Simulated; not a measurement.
# Ge4Cr4, r2SCAN: a self-consistent calculation at fixed positions

Program: an electronic-structure code (development build), plane waves with its own PAW datasets. The cell is a slab in vacuum. It was generated, and needn't be a real material.

## Input

Lengths are in Å, energies in eV and positions fractional. Keys for the starting density, mixing and convergence are left out.

```yaml
crystal:
  lattice:
    - [4.650937, 0.0, 0.0]
    - [-0.025069, 4.857708, 0.0]
    - [0.0, 0.0, 20.39555956]
  atoms:
    - { symbol: Ge, position: [0.892648, 0.822743, 0.57971018] }
    - { symbol: Ge, position: [0.198911, 0.331639, 0.5389302] }
    - { symbol: Ge, position: [0.682847, 0.161176, 0.46162346] }
    - { symbol: Ge, position: [0.341918, 0.65512, 0.41857399] }
    - { symbol: Cr, position: [0.142343, 0.121173, 0.41675738] }
    - { symbol: Cr, position: [0.891348, 0.635206, 0.46539637] }
    - { symbol: Cr, position: [0.426369, 0.860332, 0.53203882] }
    - { symbol: Cr, position: [0.678406, 0.358223, 0.58324262] }
kpoints:
  mp_grid: { grid: [4, 4, 1], shift: [0.0, 0.0, 0.0] }
magnetization:
  spin_polarized: false
scf:
  occupations: { method: fermi_dirac }
  lower_state_search: "off"
hamiltonian:
  pseudopotentials: { kind: paw }
  xc: r2scan
efield:
  axis: 3
  dipole_correction: true
basis:
  ecutwfc: 500
```

## Result

- Free energy: -30733.9804 eV per cell, -3841.7475 eV per atom (its zero depends on the PAW datasets)
- Energy extrapolated to zero smearing: -30733.7644 eV per cell
- Valence electrons: 112
- k-points at the start of the run: 10
- Spin: not polarised

Electrons near each atom are the smooth valence density's integral over a sphere (radii in Å: Ge 1.40, Cr 1.40). The spheres may overlap, only waves up to 11 Å⁻¹ are summed, and the values aren't ionic charges.

| Atom | Electrons |
|---|---|
| Ge 1 | 13.12 |
| Ge 2 | 13.16 |
| Ge 3 | 13.28 |
| Ge 4 | 13.14 |
| Cr 5 | 13.29 |
| Cr 6 | 13.54 |
| Cr 7 | 13.53 |
| Cr 8 | 13.28 |

Long-wave Fourier components of the smooth valence density, as its integral over the cell times exp(-iG·r), in electrons:

| h k l | d, Å | Re | Im |
|---|---|---|---|
| 0 0 1 | 20.396 | -102 | -0.30 |
| 0 0 2 | 10.198 | 76.1 | 0.47 |
| 0 0 3 | 6.798 | -41.4 | -0.42 |
| 0 0 4 | 5.099 | 7.35 | 0.19 |
| 0 1 0 | 4.858 | -0.10 | 1.00 |
| 0 1 1 | 4.726 | 0.40 | -2.59 |
| 0 1 -1 | 4.726 | -0.38 | 0.95 |
| 1 0 0 | 4.651 | 2.50 | 0.63 |
| 1 0 1 | 4.535 | -11.9 | -1.25 |
| 1 0 -1 | 4.535 | 8.07 | -0.26 |
| 0 1 2 | 4.386 | -0.41 | 3.27 |
| 0 1 -2 | 4.386 | 0.86 | -2.49 |
| 1 0 2 | 4.232 | 15.8 | 2.29 |
| 1 0 -2 | 4.232 | -15.1 | -0.15 |

This state isn't known to be the ground state.
